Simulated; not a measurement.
# RbS, r2SCAN: a self-consistent calculation at fixed positions

Program: an electronic-structure code (development build), plane waves with its own PAW datasets. The cell matches entry 9008025 of the Crystallography Open Database, at 0.986 times its volume per atom.

## Input

Lengths are in Å, energies in eV and positions fractional. Keys for the starting density, mixing and convergence are left out.

```yaml
crystal:
  lattice:
    - [4.51321117, 0.0, 0.0]
    - [1.59309187, 4.22268938, 0.0]
    - [1.59309187, 1.10167544, 4.07645297]
  atoms:
    - { symbol: Rb, position: [0.0, 0.0, 0.0] }
    - { symbol: S, position: [0.5, 0.5, 0.5] }
kpoints:
  mp_grid: { grid: [5, 5, 5], shift: [0.0, 0.0, 0.0] }
magnetization:
  spin_polarized: false
scf:
  occupations: { method: fermi_dirac }
  lower_state_search: "off"
hamiltonian:
  pseudopotentials: { kind: paw }
  xc: r2scan
basis:
  ecutwfc: 500
```

## Result

- Free energy: -4184.6942 eV per cell, -2092.3471 eV per atom (its zero depends on the PAW datasets)
- Energy extrapolated to zero smearing: -4184.6103 eV per cell
- Valence electrons: 15
- k-points at the start of the run: 19
- Spin: not polarised

Electrons near each atom are the smooth valence density's integral over a sphere (radii in Å: Rb 1.40, S 1.32). The spheres may overlap, only waves up to 11 Å⁻¹ are summed, and the values aren't ionic charges.

| Atom | Electrons |
|---|---|
| Rb 1 | 7.46 |
| S 2 | 5.01 |

Long-wave Fourier components of the smooth valence density, as the integral over the cell of the density times exp(-iG·r), in electrons:

| h k l | d, Å | Re | Im |
|---|---|---|---|
| 0 0 1 | 4.077 | 1.74 | 0.00 |
| 0 1 0 | 4.077 | 1.74 | 0.00 |
| 1 0 0 | 4.077 | 1.74 | 0.00 |
| 1 1 1 | 3.403 | 1.66 | 0.00 |
| 0 1 1 | 3.353 | 7.87 | 0.00 |
| 1 1 0 | 3.353 | 7.87 | 0.00 |
| 1 0 1 | 3.353 | 7.87 | 0.00 |
| 1 -1 0 | 2.567 | 5.09 | 0.00 |
| 0 1 -1 | 2.567 | 5.09 | 0.00 |
| 1 0 -1 | 2.567 | 5.09 | 0.00 |
| 1 1 2 | 2.214 | 3.64 | 0.00 |
| 1 2 1 | 2.214 | 3.64 | 0.00 |
| 2 1 1 | 2.214 | 3.64 | 0.00 |
| 1 1 -1 | 2.172 | 1.32 | 0.00 |

This state isn't known to be the ground state.
